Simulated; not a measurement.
# In2Zn2O4, a composed functional: a self-consistent calculation at fixed positions

Program: an electronic-structure code (development build), plane waves with its own PAW datasets. The cell is a known structure type with other elements put in, then strained and with its atoms displaced. It was generated, and needn't be a real material.

## Input

Lengths are in Å, energies in eV and positions fractional. Keys for the starting density, mixing and convergence are left out.

```yaml
crystal:
  lattice:
    - [1.759267, 2.965414, -0.013442]
    - [-1.634875, 2.893597, 0.01504]
    - [-0.097242, 0.003149, 11.693945]
  atoms:
    - { symbol: In, position: [0.994003, 0.003951, 0.000566] }
    - { symbol: In, position: [0.000256, 0.007493, 0.500607] }
    - { symbol: Zn, position: [0.324591, 0.341933, 0.249695] }
    - { symbol: Zn, position: [0.662678, 0.669226, 0.750068] }
    - { symbol: O, position: [0.335445, 0.335295, 0.092641] }
    - { symbol: O, position: [0.682411, 0.661932, 0.592691] }
    - { symbol: O, position: [0.339179, 0.32347, 0.40702] }
    - { symbol: O, position: [0.670327, 0.660536, 0.908861] }
kpoints:
  mp_grid: { grid: [6, 6, 2], shift: [0.0, 0.0, 0.5] }
magnetization:
  spin_polarized: false
scf:
  occupations: { method: fermi_dirac }
  lower_state_search: "off"
hamiltonian:
  pseudopotentials: { kind: paw }
  xc:
    exchange: { pbe: { weight: 1.0, kappa: 0.859, mu: 0.2694 } }
    correlation: pbesol
basis:
  ecutwfc: 420
```

## Result

- Free energy: -20280.8638 eV per cell, -2535.1080 eV per atom (its zero depends on the PAW datasets)
- Energy extrapolated to zero smearing: -20280.8237 eV per cell
- Valence electrons: 74
- k-points at the start of the run: 36
- Spin: not polarised

Electrons near each atom are the smooth valence density's integral over a sphere (radii in Å: In 1.40, Zn 1.40, O 0.95). The spheres may overlap, only waves up to 11 Å⁻¹ are summed, and the values aren't ionic charges.

| Atom | Electrons |
|---|---|
| In 1 | 11.53 |
| In 2 | 11.51 |
| Zn 3 | 11.76 |
| Zn 4 | 11.71 |
| O 5 | 5.71 |
| O 6 | 5.71 |
| O 7 | 5.71 |
| O 8 | 5.71 |

Long-wave Fourier components of the smooth valence density, as its integral over the cell times exp(-iG·r), in electrons:

| h k l | d, Å | Re | Im |
|---|---|---|---|
| 0 0 1 | 11.693 | 0.07 | -0.05 |
| 0 0 2 | 5.846 | 9.36 | -0.22 |
| 0 0 3 | 3.898 | 0.11 | 0.03 |
| 1 0 0 | 2.990 | -1.86 | 0.31 |
| 1 1 0 | 2.928 | -2.57 | -0.18 |
| 0 0 4 | 2.923 | 19.2 | -0.08 |
| 1 0 -1 | 2.907 | 22.6 | 0.31 |
| 1 0 1 | 2.887 | -23.0 | -0.07 |
| 0 1 0 | 2.882 | -2.79 | -0.47 |
| 1 1 1 | 2.841 | 22.7 | 0.35 |
| 1 1 -1 | 2.839 | -21.9 | 0.38 |
| 0 1 1 | 2.808 | -22.3 | 0.53 |
| 0 1 -1 | 2.789 | 21.6 | 0.01 |
| 1 0 -2 | 2.678 | 17.9 | 1.17 |

This state isn't known to be the ground state.
